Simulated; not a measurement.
# H6Y3, r2SCAN: a self-consistent calculation at fixed positions

Program: an electronic-structure code (development build), plane waves with its own PAW datasets. The cell is a slab in vacuum. It was generated, and needn't be a real material.

## Input

Lengths are in Å, energies in eV and positions fractional. Keys for the starting density, mixing and convergence are left out.

```yaml
crystal:
  lattice:
    - [3.587513, 0.0, 0.0]
    - [1.756431, 3.317215, 0.0]
    - [0.0, 0.0, 21.134563]
  atoms:
    - { symbol: H, position: [0.448943, 0.337097, 0.048955] }
    - { symbol: H, position: [0.667936, 0.698347, 0.191534] }
    - { symbol: H, position: [0.007526, 0.108143, 0.347721] }
    - { symbol: H, position: [0.049636, 0.005593, 0.122943] }
    - { symbol: H, position: [0.368397, 0.326747, 0.278606] }
    - { symbol: H, position: [0.805808, 0.66515, 0.420784] }
    - { symbol: "Y", position: [0.015875, 0.0487, 0.01487] }
    - { symbol: "Y", position: [0.403423, 0.326199, 0.170218] }
    - { symbol: "Y", position: [0.711147, 0.649457, 0.308555] }
kpoints:
  mp_grid: { grid: [6, 5, 1], shift: [0.5, 0.0, 0.0] }
magnetization:
  spin_polarized: false
scf:
  occupations: { method: fermi_dirac }
  lower_state_search: "off"
hamiltonian:
  pseudopotentials: { kind: paw }
  xc: r2scan
basis:
  ecutwfc: 500
```

## Result

- Free energy: -11676.7431 eV per cell, -1297.4159 eV per atom (its zero depends on the PAW datasets)
- Energy extrapolated to zero smearing: -11676.6683 eV per cell
- Valence electrons: 39
- k-points at the start of the run: 15
- Spin: not polarised

Electrons near each atom are the smooth valence density's integral over a sphere (radii in Å: H 0.66, Y 1.40). The spheres may overlap, only waves up to 11 Å⁻¹ are summed, and the values aren't ionic charges.

| Atom | Electrons |
|---|---|
| H 1 | 0.70 |
| H 2 | 0.71 |
| H 3 | 0.67 |
| H 4 | 0.67 |
| H 5 | 0.71 |
| H 6 | 0.51 |
| Y 7 | 8.79 |
| Y 8 | 8.84 |
| Y 9 | 8.83 |

Long-wave Fourier components of the smooth valence density, as the integral over the cell of the density times exp(-iG·r), in electrons:

| h k l | d, Å | Re | Im |
|---|---|---|---|
| 0 0 1 | 21.135 | 12.3 | -24.7 |
| 0 0 2 | 10.567 | -3.56 | -3.78 |
| 0 0 3 | 7.045 | 8.21 | 0.68 |
| 0 0 4 | 5.284 | 4.15 | -4.08 |
| 0 0 5 | 4.227 | 3.93 | 3.91 |
| 0 0 6 | 3.522 | 14.6 | 0.53 |
| 0 1 0 | 3.317 | -0.58 | -2.69 |
| 0 1 1 | 3.277 | 4.70 | -1.57 |
| 0 1 -1 | 3.277 | 6.02 | -10.9 |
| 1 0 0 | 3.171 | -0.26 | 2.03 |
| 0 1 2 | 3.165 | 1.48 | -3.47 |
| 0 1 -2 | 3.165 | 15.8 | -0.92 |
| 1 1 0 | 3.141 | 0.74 | -1.02 |
| 1 0 1 | 3.135 | 5.02 | -0.10 |

This state isn't known to be the ground state.
